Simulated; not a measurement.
# TmN, PBE0: a self-consistent calculation at fixed positions

Program: an electronic-structure code (development build), plane waves with its own PAW datasets. The cell is a known structure type with other elements put in, at an estimated volume. It was generated, and needn't be a real material.

## Input

Lengths are in Å, energies in eV and positions fractional. Keys for the starting density, mixing and convergence are left out.

```yaml
crystal:
  lattice:
    - [0.0, 2.380041, 2.380041]
    - [2.380041, 0.0, 2.380041]
    - [2.380041, 2.380041, 0.0]
  atoms:
    - { symbol: Tm, position: [0.0, 0.0, 0.0], spin: 2.0 }
    - { symbol: "N", position: [0.5, 0.5, 0.5] }
kpoints:
  mp_grid: { grid: [7, 7, 7], shift: [0, 0, 0] }
magnetization:
  spin_polarized: true
scf:
  occupations: { method: fermi_dirac }
hamiltonian:
  pseudopotentials: { kind: paw }
  xc: pbe0
basis:
  ecutwfc: 420
```

## Result

- Free energy: -13296.1203 eV per cell, -6648.0601 eV per atom (its zero depends on the PAW datasets)
- Energy extrapolated to zero smearing: -13296.1203 eV per cell
- Valence electrons: 28
- k-points at the start of the run: 20
- Spin: collinear
- Total spin moment of the cell: about 2.0 μB

Electrons near each atom are the smooth valence density's integral over a sphere (radii in Å: Tm 1.40, N 1.02). The spheres may overlap, only waves up to 11 Å⁻¹ are summed, and the values aren't ionic charges. The spin moments are the program's own, from other spheres that don't overlap.

| Atom | Electrons | Spin moment, μB |
|---|---|---|
| Tm 1 | 20.96 | 1.99 |
| N 2 | 4.93 | -0.01 |

Long-wave Fourier components of the smooth valence density, as its integral over the cell times exp(-iG·r), in electrons:

| h k l | d, Å | Re | Im |
|---|---|---|---|
| 0 0 1 | 2.748 | 11.5 | 0.00 |
| 0 1 0 | 2.748 | 11.5 | 0.00 |
| 1 0 0 | 2.748 | 11.5 | 0.00 |
| 1 1 1 | 2.748 | 11.5 | 0.00 |
| 0 1 1 | 2.380 | 16.1 | 0.00 |
| 1 0 1 | 2.380 | 16.2 | 0.00 |
| 1 1 0 | 2.380 | 16.1 | 0.00 |
| 0 1 -1 | 1.683 | 10.8 | 0.00 |
| 1 0 -1 | 1.683 | 10.8 | 0.00 |
| 1 1 2 | 1.683 | 10.8 | 0.00 |
| 1 2 1 | 1.683 | 10.8 | 0.00 |
| 1 -1 0 | 1.683 | 10.8 | 0.00 |
| 2 1 1 | 1.683 | 10.8 | 0.00 |
| 0 1 2 | 1.435 | 6.65 | 0.00 |

This state isn't known to be the ground state. A hybrid can settle in a wrong state on a partly filled d or f shell, so these values are doubtful.
